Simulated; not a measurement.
# Ta6Tl2, a composed functional: a self-consistent calculation at fixed positions

Program: an electronic-structure code (development build), plane waves with its own PAW datasets. The cell is a known structure type with other elements put in, then strained and with its atoms displaced. It was generated, and needn't be a real material.

## Input

Lengths are in Å, energies in eV and positions fractional. Keys for the starting density, mixing and convergence are left out.

```yaml
crystal:
  lattice:
    - [5.310596, -0.0783, 0.002554]
    - [-0.0783, 5.469381, -0.029696]
    - [0.002554, -0.029696, 5.229706]
  atoms:
    - { symbol: Ta, position: [0.248836, 0.004568, 0.500232] }
    - { symbol: Ta, position: [0.502583, 0.742179, 0.006112] }
    - { symbol: Ta, position: [0.740849, 0.99963, 0.493742] }
    - { symbol: Ta, position: [0.499412, 0.240195, 0.006417] }
    - { symbol: Ta, position: [0.998965, 0.500205, 0.754589] }
    - { symbol: Ta, position: [0.005103, 0.504735, 0.25778] }
    - { symbol: Tl, position: [0.002925, 0.002329, 0.002691] }
    - { symbol: Tl, position: [0.50321, 0.51184, 0.497516] }
kpoints:
  mp_grid: { grid: [2, 2, 2], shift: [0, 0, 0] }
magnetization:
  spin_polarized: false
scf:
  occupations: { method: fermi_dirac, width: 0.1213 }
hamiltonian:
  pseudopotentials: { kind: paw }
  xc: { exchange: pbe, correlation: pbe, exx: { coeff: 0.183 } }
basis:
  ecutwfc: 420
```

## Result

The hybrid ran on the mesh above. Its free energy and density were then corrected to a 4×4×4 mesh, by adding the change that a PBE run showed between the two meshes.

- Free energy: -82471.5314 eV per cell, -10308.9414 eV per atom (its zero depends on the PAW datasets)
- Valence electrons: 104
- k-points at the start of the run: 8
- Spin: not polarised

Electrons near each atom are the smooth valence density's integral over a sphere (radii in Å: Ta 1.40, Tl 1.40). The spheres may overlap, only waves up to 11 Å⁻¹ are summed, and the values aren't ionic charges.

| Atom | Electrons |
|---|---|
| Ta 1 | 11.21 |
| Ta 2 | 11.16 |
| Ta 3 | 11.21 |
| Ta 4 | 11.16 |
| Ta 5 | 11.21 |
| Ta 6 | 11.24 |
| Tl 7 | 11.71 |
| Tl 8 | 11.72 |

Long-wave Fourier components of the smooth valence density, as its integral over the cell times exp(-iG·r), in electrons:

| h k l | d, Å | Re | Im |
|---|---|---|---|
| 0 1 0 | 5.467 | 0.16 | 0.68 |
| 1 0 0 | 5.309 | -0.54 | -0.13 |
| 0 0 1 | 5.229 | -0.23 | -1.54 |
| 1 -1 0 | 3.865 | 0.41 | 0.39 |
| 0 1 -1 | 3.800 | 0.55 | -0.20 |
| 0 1 1 | 3.758 | 1.03 | -0.90 |
| 1 1 0 | 3.755 | -0.40 | -0.65 |
| 1 0 1 | 3.727 | 0.81 | 0.49 |
| 1 0 -1 | 3.724 | 0.77 | -0.87 |
| 1 -1 1 | 3.121 | 0.70 | -0.64 |
| 1 -1 -1 | 3.096 | 0.01 | -0.20 |
| 1 1 -1 | 3.060 | -0.21 | 0.63 |
| 1 1 1 | 3.040 | 1.23 | 0.20 |
| 0 2 0 | 2.734 | 24.1 | -3.02 |

This state isn't known to be the ground state.
